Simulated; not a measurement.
# GdNa15F16, PBE: a self-consistent calculation at fixed positions

Program: an electronic-structure code (development build), plane waves with its own PAW datasets. The cell is a crystal's, with a point defect. It was generated, and needn't be a real material.

## Input

Lengths are in Å, energies in eV and positions fractional. Keys for the starting density, mixing and convergence are left out.

```yaml
crystal:
  lattice:
    - [-4.63555598, 4.63555598, 4.63555598]
    - [4.63555598, -4.63555598, 4.63555598]
    - [4.63555598, 4.63555598, -4.63555598]
  atoms:
    - { symbol: Gd, position: [0.0, 0.0, 0.0], spin: 7.0 }
    - { symbol: Na, position: [0.0, 0.25, 0.75] }
    - { symbol: Na, position: [0.0, 0.5, 0.5] }
    - { symbol: Na, position: [0.0, 0.75, 0.25] }
    - { symbol: Na, position: [0.25, 0.0, 0.75] }
    - { symbol: Na, position: [0.25, 0.25, 0.5] }
    - { symbol: Na, position: [0.25, 0.5, 0.25] }
    - { symbol: Na, position: [0.25, 0.75, 0.0] }
    - { symbol: Na, position: [0.5, 0.0, 0.5] }
    - { symbol: Na, position: [0.5, 0.25, 0.25] }
    - { symbol: Na, position: [0.5, 0.5, 0.0] }
    - { symbol: Na, position: [0.5, 0.75, 0.75] }
    - { symbol: Na, position: [0.75, 0.0, 0.25] }
    - { symbol: Na, position: [0.75, 0.25, 0.0] }
    - { symbol: Na, position: [0.75, 0.5, 0.75] }
    - { symbol: Na, position: [0.75, 0.75, 0.5] }
    - { symbol: F, position: [0.5, 0.5, 0.5] }
    - { symbol: F, position: [0.5, 0.75, 0.25] }
    - { symbol: F, position: [0.5, 0.0, 0.0] }
    - { symbol: F, position: [0.5, 0.25, 0.75] }
    - { symbol: F, position: [0.75, 0.5, 0.25] }
    - { symbol: F, position: [0.74331254, 0.74331254, 0.0] }
    - { symbol: F, position: [0.74331254, 0.0, 0.74331254] }
    - { symbol: F, position: [0.75, 0.25, 0.5] }
    - { symbol: F, position: [0.0, 0.5, 0.0] }
    - { symbol: F, position: [0.0, 0.74331254, 0.74331254] }
    - { symbol: F, position: [0.0, 0.0, 0.5] }
    - { symbol: F, position: [0.0, 0.25668746, 0.25668746] }
    - { symbol: F, position: [0.25, 0.5, 0.75] }
    - { symbol: F, position: [0.25, 0.75, 0.5] }
    - { symbol: F, position: [0.25668746, 0.0, 0.25668746] }
    - { symbol: F, position: [0.25668746, 0.25668746, 0.0] }
kpoints:
  mp_grid: { grid: [3, 3, 3], shift: [0.5, 0.5, 0.5] }
magnetization:
  spin_polarized: true
scf:
  occupations: { method: gaussian, width: 0.0636 }
hamiltonian:
  pseudopotentials: { kind: paw }
  xc: pbe
basis:
  ecutwfc: 420
total_charge: 2
```

## Result

- Free energy: -44616.9374 eV per cell, -1394.2793 eV per atom (its zero depends on the PAW datasets)
- Energy extrapolated to zero smearing: -44616.9374 eV per cell
- Valence electrons: 263
- k-points at the start of the run: 4
- Spin: collinear

Electrons near each atom are the smooth valence density's integral over a sphere (radii in Å: Gd 1.40, Na 1.40, F 0.96). The spheres may overlap, only waves up to 11 Å⁻¹ are summed, and the values aren't ionic charges. The spin moments are the program's own, from other spheres that don't overlap.

| Atom | Electrons | Spin moment, μB |
|---|---|---|
| Gd 1 | 15.54 | 6.84 |
| Na 2 | 8.44 | 0.00 |
| Na 3 | 8.46 | 0.00 |
| Na 4 | 8.44 | 0.00 |
| Na 5 | 8.44 | 0.00 |
| Na 6 | 8.44 | 0.00 |
| Na 7 | 8.44 | 0.00 |
| Na 8 | 8.44 | 0.00 |
| Na 9 | 8.46 | 0.00 |
| Na 10 | 8.44 | 0.00 |
| Na 11 | 8.46 | 0.00 |
| Na 12 | 8.44 | 0.00 |
| Na 13 | 8.44 | 0.00 |
| Na 14 | 8.44 | 0.00 |
| Na 15 | 8.44 | 0.00 |
| Na 16 | 8.44 | 0.00 |
| F 17 | 6.71 | 0.00 |
| F 18 | 6.71 | 0.00 |
| F 19 | 6.71 | 0.00 |
| F 20 | 6.71 | 0.00 |
| F 21 | 6.71 | 0.00 |
| F 22 | 6.71 | 0.00 |
| F 23 | 6.71 | 0.00 |
| F 24 | 6.71 | 0.00 |
| F 25 | 6.71 | 0.00 |
| F 26 | 6.71 | 0.00 |
| F 27 | 6.71 | 0.00 |
| F 28 | 6.71 | 0.00 |
| F 29 | 6.71 | 0.00 |
| F 30 | 6.71 | 0.00 |
| F 31 | 6.71 | 0.00 |
| F 32 | 6.71 | 0.00 |

Long-wave Fourier components of the smooth valence density, as its integral over the cell times exp(-iG·r), in electrons:

| h k l | d, Å | Re | Im |
|---|---|---|---|
| 0 0 1 | 6.556 | 5.68 | 0.00 |
| 0 1 0 | 6.556 | 5.68 | 0.00 |
| 0 1 -1 | 6.556 | 5.68 | 0.00 |
| 1 0 0 | 6.556 | 5.68 | 0.00 |
| 1 0 -1 | 6.556 | 5.68 | 0.00 |
| 1 -1 0 | 6.556 | 5.68 | 0.00 |
| 1 1 -1 | 4.636 | 5.76 | 0.00 |
| 1 -1 1 | 4.636 | 5.76 | 0.00 |
| 1 -1 -1 | 4.636 | 5.76 | 0.00 |
| 0 1 1 | 3.785 | 4.19 | 0.00 |
| 0 1 -2 | 3.785 | 4.19 | 0.00 |
| 0 2 -1 | 3.785 | 4.19 | 0.00 |
| 1 0 1 | 3.785 | 4.19 | 0.00 |
| 1 0 -2 | 3.785 | 4.19 | 0.00 |

This state isn't known to be the ground state.
